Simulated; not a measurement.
# S4Cs2Fe2, HSE06: a self-consistent calculation at fixed positions

Program: an electronic-structure code (development build), plane waves with its own PAW datasets. The cell is a known structure type with other elements put in, at an estimated volume. It was generated, and needn't be a real material.

## Input

Lengths are in Å, energies in eV and positions fractional. Keys for the starting density, mixing and convergence are left out.

```yaml
crystal:
  lattice:
    - [0.0, 0.0, 5.922456]
    - [6.854695, 0.0, 0.0]
    - [3.427347, 5.938908, -2.961228]
  atoms:
    - { symbol: S, position: [0.865, 0.085, 0.23] }
    - { symbol: S, position: [0.635, 0.915, 0.77] }
    - { symbol: S, position: [0.135, 0.315, 0.77] }
    - { symbol: S, position: [0.365, 0.685, 0.23] }
    - { symbol: Cs, position: [0.28, 0.72, 0.56] }
    - { symbol: Cs, position: [0.72, 0.28, 0.44] }
    - { symbol: Fe, position: [0.0, 0.0, 0.0] }
    - { symbol: Fe, position: [0.5, 0.0, 0.0] }
kpoints:
  mp_grid: { grid: [2, 2, 2], shift: [0, 0, 0] }
magnetization:
  spin_polarized: false
scf:
  occupations: { method: fermi_dirac }
hamiltonian:
  pseudopotentials: { kind: paw }
  xc: hse06
basis:
  ecutwfc: 420
```

## Result

The hybrid ran on the mesh above. Its free energy and density were then corrected to a 4×3×3 mesh, by adding the change that a PBE run showed between the two meshes.

- Free energy: -23915.4650 eV per cell, -2989.4331 eV per atom (its zero depends on the PAW datasets)
- Valence electrons: 74
- k-points at the start of the run: 5
- Spin: not polarised

Electrons near each atom are the smooth valence density's integral over a sphere (radii in Å: S 1.32, Cs 1.40, Fe 1.40). The spheres may overlap, only waves up to 11 Å⁻¹ are summed, and the values aren't ionic charges.

| Atom | Electrons |
|---|---|
| S 1 | 5.30 |
| S 2 | 5.30 |
| S 3 | 5.30 |
| S 4 | 5.30 |
| Cs 5 | 6.84 |
| Cs 6 | 6.84 |
| Fe 7 | 15.33 |
| Fe 8 | 15.27 |

Long-wave Fourier components of the smooth valence density, as its integral over the cell times exp(-iG·r), in electrons:

| h k l | d, Å | Re | Im |
|---|---|---|---|
| 0 0 1 | 5.939 | 19.2 | 0.00 |
| 0 1 0 | 5.937 | 30.9 | 0.00 |
| 0 1 1 | 5.937 | 30.9 | 0.00 |
| 1 0 0 | 5.300 | -2.28 | 0.00 |
| 1 0 -1 | 5.300 | -2.28 | 0.00 |
| 1 -1 -1 | 4.481 | 10.6 | 0.00 |
| 1 1 0 | 4.481 | 10.6 | 0.00 |
| 1 -1 0 | 3.577 | -7.58 | 12.9 |
| 1 1 -1 | 3.577 | -7.58 | 12.9 |
| 1 1 1 | 3.577 | -7.58 | -12.9 |
| 1 -1 -2 | 3.577 | -7.58 | -12.9 |
| 0 1 -1 | 3.429 | 25.9 | 0.00 |
| 0 1 2 | 3.429 | 25.9 | 0.00 |
| 0 2 1 | 3.427 | 21.7 | 0.00 |

This state isn't known to be the ground state.
